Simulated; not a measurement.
# PrCl6, r2SCAN: a self-consistent calculation at fixed positions

Program: an electronic-structure code (development build), plane waves with its own PAW datasets. The system is an isolated atom, molecule or cluster in a periodic box.

## Input

Lengths are in Å, energies in eV and positions fractional. Keys for the starting density, mixing and convergence are left out.

```yaml
crystal:
  lattice:
    - [12.818368, 0.0, 0.0]
    - [0.0, 12.731615, 0.0]
    - [0.0, 0.0, 13.264951]
  atoms:
    - { symbol: Pr, position: [0.490338926, 0.488638539, 0.500888124], spin: 2 }
    - { symbol: Cl, position: [0.409131305, 0.292837684, 0.476630627] }
    - { symbol: Cl, position: [0.475487904, 0.527500009, 0.281063724] }
    - { symbol: Cl, position: [0.575205177, 0.707162316, 0.538673134] }
    - { symbol: Cl, position: [0.511901048, 0.454401993, 0.718936276] }
    - { symbol: Cl, position: [0.709144209, 0.40849006, 0.479597615] }
    - { symbol: Cl, position: [0.290855791, 0.565079211, 0.530075916] }
kpoints:
  mp_grid: { grid: [1, 1, 1], shift: [0.0, 0.0, 0.0] }
magnetization:
  spin_polarized: true
scf:
  occupations: { method: fermi_dirac }
hamiltonian:
  pseudopotentials: { kind: paw }
  xc: r2scan
basis:
  ecutwfc: 500
```

## Result

- Free energy: -13456.0392 eV per cell, -1922.2913 eV per atom (its zero depends on the PAW datasets)
- Energy extrapolated to zero smearing: -13455.8599 eV per cell
- Valence electrons: 55
- k-points at the start of the run: 1
- Spin: collinear
- Total spin moment of the cell: about -1.0 μB

Electrons near each atom are the smooth valence density's integral over a sphere (radii in Å: Pr 1.40, Cl 1.28). The spheres may overlap, only waves up to 11 Å⁻¹ are summed, and the values aren't ionic charges. The spin moments are the program's own, from other spheres that don't overlap.

| Atom | Electrons | Spin moment, μB |
|---|---|---|
| Pr 1 | 10.11 | 1.77 |
| Cl 2 | 6.06 | -0.31 |
| Cl 3 | 5.99 | -0.46 |
| Cl 4 | 5.97 | -0.51 |
| Cl 5 | 5.99 | -0.47 |
| Cl 6 | 5.98 | -0.48 |
| Cl 7 | 6.05 | -0.34 |

Long-wave Fourier components of the smooth valence density, as its integral over the cell times exp(-iG·r), in electrons:

| h k l | d, Å | Re | Im |
|---|---|---|---|
| 0 0 1 | 13.265 | -41.3 | 1.12 |
| 1 0 0 | 12.818 | -40.5 | -1.86 |
| 0 1 0 | 12.732 | -40.5 | -2.61 |
| 1 0 1 | 9.218 | 27.4 | 0.54 |
| 1 0 -1 | 9.218 | 28.8 | 2.18 |
| 0 1 1 | 9.185 | 28.0 | 1.57 |
| 0 1 -1 | 9.185 | 28.9 | 2.54 |
| 1 1 0 | 9.033 | 29.6 | 3.35 |
| 1 -1 0 | 9.033 | 29.7 | 0.39 |
| 1 1 1 | 7.466 | -18.8 | -2.28 |
| 1 1 -1 | 7.466 | -17.8 | -2.33 |
| 1 -1 1 | 7.466 | -18.3 | 0.01 |
| 1 -1 -1 | 7.466 | -19.3 | -0.78 |
| 0 0 2 | 6.633 | 21.7 | -1.91 |

This state isn't known to be the ground state.
